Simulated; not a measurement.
# Tl4O6C2, PBE: a self-consistent calculation at fixed positions

Program: an electronic-structure code (development build), plane waves with its own PAW datasets. The cell is strained, with displaced atoms. It was generated, and needn't be a real material.

## Input

Lengths are in Å, energies in eV and positions fractional. Keys for the starting density, mixing and convergence are left out.

```yaml
crystal:
  lattice:
    - [-0.096778, 5.205718, 0.001056]
    - [6.021014, -2.715798, -0.010467]
    - [-2.211822, 2.642709, -5.912968]
  atoms:
    - { symbol: Tl, position: [0.103195, 0.837858, 0.687135] }
    - { symbol: Tl, position: [0.965089, 0.186146, 0.316332] }
    - { symbol: Tl, position: [0.375151, 0.484606, 0.764039] }
    - { symbol: Tl, position: [0.644625, 0.514453, 0.242339] }
    - { symbol: O, position: [0.397718, 0.200176, 0.98781] }
    - { symbol: O, position: [0.185143, 0.800517, 0.994243] }
    - { symbol: O, position: [0.585635, 0.799416, 0.026053] }
    - { symbol: O, position: [0.830358, 0.193406, 0.999653] }
    - { symbol: O, position: [0.651857, 0.999173, 0.684043] }
    - { symbol: O, position: [0.352284, 0.003896, 0.303421] }
    - { symbol: C, position: [0.609748, 0.139575, 0.902677] }
    - { symbol: C, position: [0.372799, 0.870715, 0.106824] }
kpoints:
  mp_grid: { grid: [4, 3, 3], shift: [0.5, 0.0, 0.5] }
magnetization:
  spin_polarized: false
scf:
  occupations: { method: fermi_dirac }
  lower_state_search: "off"
hamiltonian:
  pseudopotentials: { kind: paw }
  xc: pbe
basis:
  ecutwfc: 420
```

## Result

- Free energy: -49677.2549 eV per cell, -4139.7712 eV per atom (its zero depends on the PAW datasets)
- Energy extrapolated to zero smearing: -49677.2549 eV per cell
- Valence electrons: 96
- k-points at the start of the run: 18
- Spin: not polarised

Electrons near each atom are the smooth valence density's integral over a sphere (radii in Å: Tl 1.40, O 0.95, C 1.06). The spheres may overlap, only waves up to 11 Å⁻¹ are summed, and the values aren't ionic charges.

| Atom | Electrons |
|---|---|
| Tl 1 | 11.19 |
| Tl 2 | 11.18 |
| Tl 3 | 11.32 |
| Tl 4 | 11.30 |
| O 5 | 6.16 |
| O 6 | 6.00 |
| O 7 | 6.09 |
| O 8 | 5.82 |
| O 9 | 5.84 |
| O 10 | 6.03 |
| C 11 | 5.99 |
| C 12 | 6.63 |

Long-wave Fourier components of the smooth valence density, as the integral over the cell of the density times exp(-iG·r), in electrons:

| h k l | d, Å | Re | Im |
|---|---|---|---|
| 0 0 1 | 5.917 | 16.2 | -0.50 |
| 0 1 0 | 5.610 | 11.3 | -0.92 |
| 0 1 -1 | 5.016 | 12.0 | -0.56 |
| 1 -1 1 | 4.679 | -8.42 | -1.54 |
| 1 0 0 | 4.561 | -10.3 | -3.69 |
| 1 -1 0 | 4.228 | -1.69 | -0.73 |
| 1 0 1 | 4.138 | -0.86 | -1.57 |
| 0 1 1 | 3.515 | -7.41 | 0.99 |
| 1 -1 2 | 3.288 | -16.9 | 3.81 |
| 1 0 -1 | 3.247 | -18.8 | 1.14 |
| 1 -2 1 | 3.219 | 15.6 | -1.22 |
| 1 1 0 | 3.105 | 15.6 | -4.25 |
| 0 1 -2 | 3.089 | -4.87 | 1.92 |
| 0 0 2 | 2.958 | -10.7 | -0.29 |

This state isn't known to be the ground state.
